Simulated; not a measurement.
# Pb2Al4F8, r2SCAN: a self-consistent calculation at fixed positions

Program: an electronic-structure code (development build), plane waves with its own PAW datasets. The cell is a known structure type with other elements put in, at an estimated volume, with no exact symmetry. It was generated, and needn't be a real material.

## Input

Lengths are in Å, energies in eV and positions fractional. Keys for the starting density, mixing and convergence are left out.

```yaml
crystal:
  lattice:
    - [2.975886, 0.0, 4.677662]
    - [0.0, 8.903257, 0.0]
    - [-2.569439, 0.0, 4.677662]
  atoms:
    - { symbol: Pb, position: [0.9401, 0.75, 0.0297] }
    - { symbol: Pb, position: [0.0598, 0.25, 0.9698] }
    - { symbol: Al, position: [0.6547, 0.9454, 0.6402] }
    - { symbol: Al, position: [0.3417, 0.0537, 0.2965] }
    - { symbol: Al, position: [0.3425, 0.4456, 0.2966] }
    - { symbol: Al, position: [0.656, 0.5538, 0.6385] }
    - { symbol: F, position: [0.6183, 0.9432, 0.0032] }
    - { symbol: F, position: [0.6196, 0.5554, 0.0022] }
    - { symbol: F, position: [0.9988, 0.0001, 0.3593] }
    - { symbol: F, position: [0.9995, 0.4988, 0.3591] }
    - { symbol: F, position: [0.3812, 0.0561, 0.6219] }
    - { symbol: F, position: [0.3892, 0.4425, 0.6146] }
    - { symbol: F, position: [0.3705, 0.2505, 0.1625] }
    - { symbol: F, position: [0.631, 0.7502, 0.5313] }
kpoints:
  mp_grid: { grid: [4, 2, 4], shift: [0.5, 0.0, 0.0] }
magnetization:
  spin_polarized: false
scf:
  occupations: { method: cold, width: 0.2948 }
  lower_state_search: "off"
hamiltonian:
  pseudopotentials: { kind: paw }
  xc: r2scan
basis:
  ecutwfc: 500
```

## Result

- Free energy: -32481.9283 eV per cell, -2320.1377 eV per atom (its zero depends on the PAW datasets)
- Energy extrapolated to zero smearing: -32481.9218 eV per cell
- Valence electrons: 96
- k-points at the start of the run: 16
- Spin: not polarised

Electrons near each atom are the smooth valence density's integral over a sphere (radii in Å: Pb 1.40, Al 1.40, F 0.96). The spheres may overlap, only waves up to 11 Å⁻¹ are summed, and the values aren't ionic charges.

| Atom | Electrons |
|---|---|
| Pb 1 | 12.00 |
| Pb 2 | 12.00 |
| Al 3 | 3.13 |
| Al 4 | 3.10 |
| Al 5 | 3.16 |
| Al 6 | 3.15 |
| F 7 | 6.80 |
| F 8 | 6.80 |
| F 9 | 6.81 |
| F 10 | 6.81 |
| F 11 | 6.80 |
| F 12 | 6.81 |
| F 13 | 6.82 |
| F 14 | 6.82 |

Long-wave Fourier components of the smooth valence density, as its integral over the cell times exp(-iG·r), in electrons:

| h k l | d, Å | Re | Im |
|---|---|---|---|
| 0 1 0 | 8.903 | -0.01 | -0.11 |
| 1 0 0 | 4.860 | 2.30 | 0.32 |
| 0 0 1 | 4.679 | 10.7 | -5.96 |
| 1 0 1 | 4.678 | 10.9 | -5.81 |
| 0 2 0 | 4.452 | 1.91 | 0.31 |
| 1 1 0 | 4.266 | -22.8 | -0.15 |
| 1 -1 0 | 4.266 | 23.1 | -0.32 |
| 0 1 1 | 4.142 | -0.92 | -1.78 |
| 0 1 -1 | 4.142 | 1.17 | -2.16 |
| 1 1 1 | 4.141 | 1.04 | 2.07 |
| 1 -1 1 | 4.141 | -0.92 | -2.11 |
| 1 2 0 | 3.283 | -9.96 | 0.00 |
| 1 -2 0 | 3.283 | -9.77 | 0.43 |
| 0 2 1 | 3.225 | -18.4 | 0.25 |

This state isn't known to be the ground state.
